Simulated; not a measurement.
# Co4Rh4As4, PBE: a self-consistent calculation at fixed positions

Program: an electronic-structure code (development build), plane waves with its own PAW datasets. The cell is strained, with displaced atoms. It was generated, and needn't be a real material.

## Input

Lengths are in Å, energies in eV and positions fractional. Keys for the starting density, mixing and convergence are left out.

```yaml
crystal:
  lattice:
    - [6.143871, 0.031149, 0.057988]
    - [0.019717, 3.853881, -0.056717]
    - [0.068874, -0.106424, 7.174485]
  atoms:
    - { symbol: Co, position: [0.863844, 0.304416, 0.05454] }
    - { symbol: Co, position: [0.634596, 0.730314, 0.589336] }
    - { symbol: Co, position: [0.342007, 0.273405, 0.443677] }
    - { symbol: Co, position: [0.128812, 0.747957, 0.93265] }
    - { symbol: Rh, position: [0.970772, 0.234495, 0.721852] }
    - { symbol: Rh, position: [0.549912, 0.768428, 0.167664] }
    - { symbol: Rh, position: [0.43917, 0.291645, 0.822896] }
    - { symbol: Rh, position: [0.025861, 0.724959, 0.338924] }
    - { symbol: As, position: [0.248809, 0.298311, 0.129775] }
    - { symbol: As, position: [0.26144, 0.722347, 0.623282] }
    - { symbol: As, position: [0.758987, 0.272037, 0.364937] }
    - { symbol: As, position: [0.723848, 0.823883, 0.894242] }
kpoints:
  mp_grid: { grid: [3, 5, 3], shift: [0.0, 0.5, 0.0] }
magnetization:
  spin_polarized: false
scf:
  occupations: { method: fermi_dirac }
  lower_state_search: "off"
hamiltonian:
  pseudopotentials: { kind: paw }
  xc: pbe
basis:
  ecutwfc: 420
```

## Result

- Free energy: -65542.1438 eV per cell, -5461.8453 eV per atom (its zero depends on the PAW datasets)
- Energy extrapolated to zero smearing: -65541.9408 eV per cell
- Valence electrons: 196
- k-points at the start of the run: 23
- Spin: not polarised

Electrons near each atom are the smooth valence density's integral over a sphere (radii in Å: Co 1.39, Rh 1.40, As 1.40). The spheres may overlap, only waves up to 11 Å⁻¹ are summed, and the values aren't ionic charges.

| Atom | Electrons |
|---|---|
| Co 1 | 17.08 |
| Co 2 | 16.84 |
| Co 3 | 16.93 |
| Co 4 | 16.90 |
| Rh 5 | 16.24 |
| Rh 6 | 16.37 |
| Rh 7 | 16.35 |
| Rh 8 | 16.29 |
| As 9 | 14.41 |
| As 10 | 14.64 |
| As 11 | 14.31 |
| As 12 | 14.73 |

Long-wave Fourier components of the smooth valence density, as its integral over the cell times exp(-iG·r), in electrons:

| h k l | d, Å | Re | Im |
|---|---|---|---|
| 0 0 1 | 7.171 | 6.04 | 4.51 |
| 1 0 0 | 6.143 | 1.22 | -1.73 |
| 1 0 1 | 4.710 | 14.6 | 3.17 |
| 1 0 -1 | 4.621 | 7.97 | 7.61 |
| 0 1 0 | 3.853 | -13.2 | 0.36 |
| 0 0 2 | 3.586 | 6.39 | 3.67 |
| 0 1 -1 | 3.437 | 11.4 | -7.06 |
| 0 1 1 | 3.353 | -5.72 | 3.33 |
| 1 1 0 | 3.279 | -4.93 | 3.26 |
| 1 -1 0 | 3.248 | 3.29 | 11.6 |
| 1 0 2 | 3.123 | -3.57 | 9.59 |
| 2 0 0 | 3.071 | -11.7 | -0.35 |
| 1 0 -2 | 3.071 | 2.51 | -12.5 |
| 1 1 -1 | 2.999 | -1.07 | -8.07 |

This state isn't known to be the ground state.
